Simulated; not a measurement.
# Mn2V2As2, PBEsol: a self-consistent calculation at fixed positions

Program: an electronic-structure code (development build), plane waves with its own PAW datasets. The cell is strained, with displaced atoms. It was generated, and needn't be a real material.

## Input

Lengths are in Å, energies in eV and positions fractional. Keys for the starting density, mixing and convergence are left out.

```yaml
crystal:
  lattice:
    - [3.709933, -0.020806, 0.006315]
    - [-0.020806, 3.713802, -0.004249]
    - [0.011, -0.0074, 6.476231]
  atoms:
    - { symbol: Mn, position: [0.004507, 0.473708, 0.343765] }
    - { symbol: Mn, position: [0.510164, 0.023071, 0.650554] }
    - { symbol: V, position: [0.981376, 0.985209, 0.012447] }
    - { symbol: V, position: [0.520007, 0.507609, 0.001788] }
    - { symbol: As, position: [0.009777, 0.51861, 0.721874] }
    - { symbol: As, position: [0.503781, 0.985954, 0.274364] }
kpoints:
  mp_grid: { grid: [5, 5, 3], shift: [0.0, 0.5, 0.5] }
magnetization:
  spin_polarized: false
scf:
  occupations: { method: fermi_dirac }
  lower_state_search: "off"
hamiltonian:
  pseudopotentials: { kind: paw }
  xc: pbesol
basis:
  ecutwfc: 420
```

## Result

- Free energy: -23134.3330 eV per cell, -3855.7222 eV per atom (its zero depends on the PAW datasets)
- Energy extrapolated to zero smearing: -23134.2019 eV per cell
- Valence electrons: 86
- k-points at the start of the run: 38
- Spin: not polarised

Electrons near each atom are the smooth valence density's integral over a sphere (radii in Å: Mn 1.40, V 1.40, As 1.40). The spheres may overlap, only waves up to 11 Å⁻¹ are summed, and the values aren't ionic charges.

| Atom | Electrons |
|---|---|
| Mn 1 | 14.46 |
| Mn 2 | 14.41 |
| V 3 | 12.47 |
| V 4 | 12.45 |
| As 5 | 14.36 |
| As 6 | 14.47 |

Long-wave Fourier components of the smooth valence density, as its integral over the cell times exp(-iG·r), in electrons:

| h k l | d, Å | Re | Im |
|---|---|---|---|
| 0 0 1 | 6.476 | 3.18 | -1.38 |
| 0 1 0 | 3.714 | 0.04 | 0.07 |
| 1 0 0 | 3.710 | 0.01 | 2.34 |
| 0 0 2 | 3.238 | -10.0 | -2.34 |
| 0 1 -1 | 3.225 | 0.28 | 6.36 |
| 1 0 1 | 3.224 | 0.21 | 4.25 |
| 0 1 1 | 3.218 | -0.59 | -0.71 |
| 1 0 -1 | 3.214 | -0.10 | -0.23 |
| 1 -1 0 | 2.639 | -22.1 | 1.19 |
| 1 1 0 | 2.610 | -22.0 | 1.97 |
| 1 -1 1 | 2.448 | 30.4 | -1.54 |
| 1 0 2 | 2.444 | 0.14 | 12.2 |
| 0 1 -2 | 2.443 | -0.04 | 12.3 |
| 1 -1 -1 | 2.441 | 23.4 | -0.40 |

This state isn't known to be the ground state.
